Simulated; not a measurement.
# Ca3Yb, r2SCAN: a self-consistent calculation at fixed positions

Program: an electronic-structure code (development build), plane waves with its own PAW datasets. The cell is a known structure type with other elements put in, at an estimated volume. It was generated, and needn't be a real material.

## Input

Lengths are in Å, energies in eV and positions fractional. Keys for the starting density, mixing and convergence are left out.

```yaml
crystal:
  lattice:
    - [4.783069, 0.0, 0.0]
    - [0.0, 4.783069, 0.0]
    - [0.0, 0.0, 4.783069]
  atoms:
    - { symbol: Ca, position: [0.0, 0.5, 0.5] }
    - { symbol: Ca, position: [0.5, 0.0, 0.5] }
    - { symbol: Ca, position: [0.5, 0.5, 0.0] }
    - { symbol: Yb, position: [0.0, 0.0, 0.0] }
kpoints:
  mp_grid: { grid: [4, 4, 4], shift: [0.5, 0.5, 0.5] }
magnetization:
  spin_polarized: false
scf:
  occupations: { method: fermi_dirac }
  lower_state_search: "off"
hamiltonian:
  pseudopotentials: { kind: paw }
  xc: r2scan
basis:
  ecutwfc: 500
```

## Result

- Free energy: -19268.9144 eV per cell, -4817.2286 eV per atom (its zero depends on the PAW datasets)
- Energy extrapolated to zero smearing: -19268.8602 eV per cell
- Valence electrons: 54
- k-points at the start of the run: 4
- Spin: not polarised

Electrons near each atom are the smooth valence density's integral over a sphere (radii in Å: Ca 1.40, Yb 1.40). The spheres may overlap, only waves up to 11 Å⁻¹ are summed, and the values aren't ionic charges.

| Atom | Electrons |
|---|---|
| Ca 1 | 8.58 |
| Ca 2 | 8.58 |
| Ca 3 | 8.58 |
| Yb 4 | 22.14 |

Long-wave Fourier components of the smooth valence density, as its integral over the cell times exp(-iG·r), in electrons:

| h k l | d, Å | Re | Im |
|---|---|---|---|
| 0 0 1 | 4.783 | 12.6 | 0.00 |
| 0 1 0 | 4.783 | 12.6 | 0.00 |
| 1 0 0 | 4.783 | 12.6 | 0.00 |
| 0 1 1 | 3.382 | 11.4 | 0.00 |
| 0 1 -1 | 3.382 | 11.4 | 0.00 |
| 1 0 1 | 3.382 | 11.4 | 0.00 |
| 1 0 -1 | 3.382 | 11.4 | 0.00 |
| 1 1 0 | 3.382 | 11.4 | 0.00 |
| 1 -1 0 | 3.382 | 11.4 | 0.00 |
| 1 1 1 | 2.761 | 31.0 | 0.00 |
| 1 1 -1 | 2.761 | 31.0 | 0.00 |
| 1 -1 1 | 2.761 | 31.0 | 0.00 |
| 1 -1 -1 | 2.761 | 31.0 | 0.00 |
| 0 0 2 | 2.392 | 28.0 | 0.00 |

This state isn't known to be the ground state.
